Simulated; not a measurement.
# Ir4Ge4Ce2, PBE: a self-consistent calculation at fixed positions

Program: an electronic-structure code (development build), plane waves with its own PAW datasets. The cell matches entry 1527776 of the Crystallography Open Database, at 0.975 times its volume per atom.

## Input

Lengths are in Å, energies in eV and positions fractional. Keys for the starting density, mixing and convergence are left out.

```yaml
crystal:
  lattice:
    - [4.204182, 0.0, 0.0]
    - [0.0, 4.204182, 0.0]
    - [0.0, 0.0, 10.004763]
  atoms:
    - { symbol: Ir, position: [0.0, 0.0, 0.0] }
    - { symbol: Ir, position: [0.5, 0.5, 0.0] }
    - { symbol: Ge, position: [0.0, 0.5, 0.86] }
    - { symbol: Ge, position: [0.5, 0.0, 0.14] }
    - { symbol: Ce, position: [0.0, 0.5, 0.26] }
    - { symbol: Ce, position: [0.5, 0.0, 0.74] }
    - { symbol: Ge, position: [0.0, 0.0, 0.5] }
    - { symbol: Ge, position: [0.5, 0.5, 0.5] }
    - { symbol: Ir, position: [0.0, 0.5, 0.63] }
    - { symbol: Ir, position: [0.5, 0.0, 0.37] }
kpoints:
  mp_grid: { grid: [4, 4, 2], shift: [0.0, 0.0, 0.5] }
magnetization:
  spin_polarized: false
scf:
  occupations: { method: fermi_dirac }
  lower_state_search: "off"
hamiltonian:
  pseudopotentials: { kind: paw }
  xc: pbe
basis:
  ecutwfc: 420
```

## Result

- Free energy: -78079.6964 eV per cell, -7807.9696 eV per atom (its zero depends on the PAW datasets)
- Energy extrapolated to zero smearing: -78079.5010 eV per cell
- Valence electrons: 148
- k-points at the start of the run: 6
- Spin: not polarised

Electrons near each atom are the smooth valence density's integral over a sphere (radii in Å: Ir 1.40, Ge 1.40, Ce 1.40). The spheres may overlap, only waves up to 11 Å⁻¹ are summed, and the values aren't ionic charges.

| Atom | Electrons |
|---|---|
| Ir 1 | 16.09 |
| Ir 2 | 16.09 |
| Ge 3 | 13.60 |
| Ge 4 | 13.60 |
| Ce 5 | 9.36 |
| Ce 6 | 9.36 |
| Ge 7 | 13.47 |
| Ge 8 | 13.47 |
| Ir 9 | 16.40 |
| Ir 10 | 16.40 |

Long-wave Fourier components of the smooth valence density, as the integral over the cell of the density times exp(-iG·r), in electrons:

| h k l | d, Å | Re | Im |
|---|---|---|---|
| 0 0 1 | 10.005 | -0.91 | 0.00 |
| 0 0 2 | 5.002 | 29.1 | 0.00 |
| 0 1 1 | 3.876 | 0.00 | -21.8 |
| 0 1 -1 | 3.876 | 0.00 | 21.8 |
| 1 0 1 | 3.876 | 0.00 | 21.8 |
| 1 0 -1 | 3.876 | 0.00 | -21.8 |
| 0 0 3 | 3.335 | 2.58 | 0.00 |
| 0 1 2 | 3.219 | 0.00 | 0.29 |
| 0 1 -2 | 3.219 | 0.00 | -0.29 |
| 1 0 2 | 3.219 | 0.00 | -0.29 |
| 1 0 -2 | 3.219 | 0.00 | 0.29 |
| 1 1 0 | 2.973 | -8.92 | 0.00 |
| 1 -1 0 | 2.973 | -8.92 | 0.00 |
| 1 1 1 | 2.850 | 1.60 | 0.00 |

This state isn't known to be the ground state. Spin polarisation was switched off, and a magnetic state may lie much lower.
